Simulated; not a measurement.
# Rb2O2, a composed functional: a self-consistent calculation at fixed positions

Program: an electronic-structure code (development build), plane waves with its own PAW datasets. The cell matches entry 9008990 of the Crystallography Open Database, at 0.979 times its volume per atom.

## Input

Lengths are in Å, energies in eV and positions fractional. Keys for the starting density, mixing and convergence are left out.

```yaml
crystal:
  lattice:
    - [-2.085418, 3.5121, 2.970021]
    - [4.170836, 0.0, 0.0]
    - [2.085418, 3.5121, -2.970021]
  atoms:
    - { symbol: Rb, position: [0.25, 0.0, 0.25] }
    - { symbol: Rb, position: [0.75, 0.0, 0.75] }
    - { symbol: O, position: [0.375, 0.375, 0.625] }
    - { symbol: O, position: [0.625, 0.625, 0.375] }
kpoints:
  mp_grid: { grid: [4, 5, 4], shift: [0.0, 0.0, 0.0] }
magnetization:
  spin_polarized: false
scf:
  occupations: { method: methfessel_paxton, width: 0.0108 }
  lower_state_search: "off"
hamiltonian:
  pseudopotentials: { kind: paw }
  xc:
    exchange: { pbe: { weight: 1.0, kappa: 0.983, mu: 0.2478 } }
    correlation: pbe
basis:
  ecutwfc: 420
```

## Result

- Free energy: -7712.2775 eV per cell, -1928.0694 eV per atom (its zero depends on the PAW datasets)
- Energy extrapolated to zero smearing: -7712.2775 eV per cell
- Valence electrons: 30
- k-points at the start of the run: 27
- Spin: not polarised

Electrons near each atom are the smooth valence density's integral over a sphere (radii in Å: Rb 1.40, O 0.95). The spheres may overlap, only waves up to 11 Å⁻¹ are summed, and the values aren't ionic charges.

| Atom | Electrons |
|---|---|
| Rb 1 | 7.52 |
| Rb 2 | 7.52 |
| O 3 | 5.65 |
| O 4 | 5.65 |

Long-wave Fourier components of the smooth valence density, as its integral over the cell times exp(-iG·r), in electrons:

| h k l | d, Å | Re | Im |
|---|---|---|---|
| 0 0 1 | 4.536 | -7.68 | 0.00 |
| 1 0 0 | 4.536 | -7.68 | 0.00 |
| 0 1 1 | 3.586 | 9.94 | 0.00 |
| 1 -1 0 | 3.586 | 9.94 | 0.00 |
| 1 0 1 | 3.512 | -0.31 | 0.00 |
| 0 1 0 | 3.413 | 3.03 | 0.00 |
| 1 -1 -1 | 3.413 | 3.03 | 0.00 |
| 1 0 -1 | 2.970 | 7.81 | 0.00 |
| 0 1 2 | 2.448 | -11.3 | 0.00 |
| 1 1 1 | 2.448 | -11.3 | 0.00 |
| 1 -1 1 | 2.448 | -11.3 | 0.00 |
| 2 -1 0 | 2.448 | -11.3 | 0.00 |
| 0 1 -1 | 2.287 | -0.21 | 0.00 |
| 1 1 0 | 2.287 | -0.21 | 0.00 |

This state isn't known to be the ground state.
